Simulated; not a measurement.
# O3TiLa, PBE: a self-consistent calculation at fixed positions

Program: an electronic-structure code (development build), plane waves with its own PAW datasets. The cell matches entry 4124868 of the Crystallography Open Database, at 1.036 times its volume per atom.

## Input

Lengths are in Å, energies in eV and positions fractional. Keys for the starting density, mixing and convergence are left out.

```yaml
crystal:
  lattice:
    - [3.967168, 0.0, 0.0]
    - [0.0, 3.967168, 0.0]
    - [0.0, 0.0, 3.967168]
  atoms:
    - { symbol: O, position: [0.5, 0.5, 0.0] }
    - { symbol: O, position: [0.0, 0.5, 0.5] }
    - { symbol: O, position: [0.5, 0.0, 0.5] }
    - { symbol: Ti, position: [0.5, 0.5, 0.5] }
    - { symbol: La, position: [0.0, 0.0, 0.0] }
kpoints:
  mp_grid: { grid: [5, 5, 5], shift: [0.0, 0.0, 0.0] }
magnetization:
  spin_polarized: false
scf:
  occupations: { method: fermi_dirac }
  lower_state_search: "off"
hamiltonian:
  pseudopotentials: { kind: paw }
  xc: pbe
basis:
  ecutwfc: 420
```

## Result

- Free energy: -10460.5066 eV per cell, -2092.1013 eV per atom (its zero depends on the PAW datasets)
- Energy extrapolated to zero smearing: -10460.4543 eV per cell
- Valence electrons: 41
- k-points at the start of the run: 10
- Spin: not polarised

Electrons near each atom are the smooth valence density's integral over a sphere (radii in Å: O 0.95, Ti 1.40, La 1.40). The spheres may overlap, only waves up to 11 Å⁻¹ are summed, and the values aren't ionic charges.

| Atom | Electrons |
|---|---|
| O 1 | 5.72 |
| O 2 | 5.72 |
| O 3 | 5.72 |
| Ti 4 | 11.99 |
| La 5 | 8.12 |

Long-wave Fourier components of the smooth valence density, as the integral over the cell of the density times exp(-iG·r), in electrons:

| h k l | d, Å | Re | Im |
|---|---|---|---|
| 0 0 1 | 3.967 | -8.01 | 0.00 |
| 0 1 0 | 3.967 | -8.01 | 0.00 |
| 1 0 0 | 3.967 | -8.01 | 0.00 |
| 0 1 1 | 2.805 | 6.13 | 0.00 |
| 0 1 -1 | 2.805 | 6.13 | 0.00 |
| 1 0 1 | 2.805 | 6.13 | 0.00 |
| 1 0 -1 | 2.805 | 6.13 | 0.00 |
| 1 1 0 | 2.805 | 6.13 | 0.00 |
| 1 -1 0 | 2.805 | 6.13 | 0.00 |
| 1 1 1 | 2.290 | 7.39 | 0.00 |
| 1 1 -1 | 2.290 | 7.39 | 0.00 |
| 1 -1 1 | 2.290 | 7.39 | 0.00 |
| 1 -1 -1 | 2.290 | 7.39 | 0.00 |
| 0 0 2 | 1.984 | 15.1 | 0.00 |

This state isn't known to be the ground state.
